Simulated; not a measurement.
# In2Sb2, PBE: a self-consistent calculation at fixed positions

Program: an electronic-structure code (development build), plane waves with its own PAW datasets. The cell is a known structure type with other elements put in, then strained and with its atoms displaced. It was generated, and needn't be a real material.

## Input

Lengths are in Å, energies in eV and positions fractional. Keys for the starting density, mixing and convergence are left out.

```yaml
crystal:
  lattice:
    - [2.396789, 3.727455, -0.078779]
    - [-2.174145, 3.598911, -0.089167]
    - [0.013763, -0.128471, 5.653478]
  atoms:
    - { symbol: In, position: [0.014204, 0.007325, 0.986223] }
    - { symbol: In, position: [0.025466, 0.983491, 0.545559] }
    - { symbol: Sb, position: [0.36213, 0.346127, 0.265555] }
    - { symbol: Sb, position: [0.648546, 0.666923, 0.740775] }
kpoints:
  mp_grid: { grid: [5, 5, 3], shift: [0.5, 0.0, 0.0] }
magnetization:
  spin_polarized: false
scf:
  occupations: { method: methfessel_paxton, width: 0.0212 }
  lower_state_search: "off"
hamiltonian:
  pseudopotentials: { kind: paw }
  xc: pbe
basis:
  ecutwfc: 420
```

## Result

- Free energy: -24161.8419 eV per cell, -6040.4605 eV per atom (its zero depends on the PAW datasets)
- Energy extrapolated to zero smearing: -24161.8419 eV per cell
- Valence electrons: 56
- k-points at the start of the run: 38
- Spin: not polarised

Electrons near each atom are the smooth valence density's integral over a sphere (radii in Å: In 1.40, Sb 1.40). The spheres may overlap, only waves up to 11 Å⁻¹ are summed, and the values aren't ionic charges.

| Atom | Electrons |
|---|---|
| In 1 | 11.71 |
| In 2 | 11.79 |
| Sb 3 | 13.15 |
| Sb 4 | 13.29 |

Long-wave Fourier components of the smooth valence density, as its integral over the cell times exp(-iG·r), in electrons:

| h k l | d, Å | Re | Im |
|---|---|---|---|
| 0 0 1 | 5.649 | -1.55 | 4.01 |
| 1 0 0 | 3.978 | 4.91 | -1.85 |
| 0 1 0 | 3.774 | 6.69 | 0.98 |
| 1 1 0 | 3.656 | 10.7 | -1.19 |
| 1 0 -1 | 3.282 | 15.8 | -2.68 |
| 1 0 1 | 3.224 | -13.0 | 4.19 |
| 0 1 -1 | 3.181 | 17.0 | -4.43 |
| 1 1 -1 | 3.135 | -16.8 | -2.62 |
| 0 1 1 | 3.096 | -14.5 | 2.63 |
| 1 1 1 | 3.007 | 17.6 | 0.57 |
| 0 0 2 | 2.825 | -3.55 | -1.99 |
| 1 0 -2 | 2.324 | 17.7 | 0.83 |
| 0 1 -2 | 2.294 | 15.3 | 2.31 |
| 1 1 -2 | 2.286 | 16.7 | 0.86 |

This state isn't known to be the ground state.
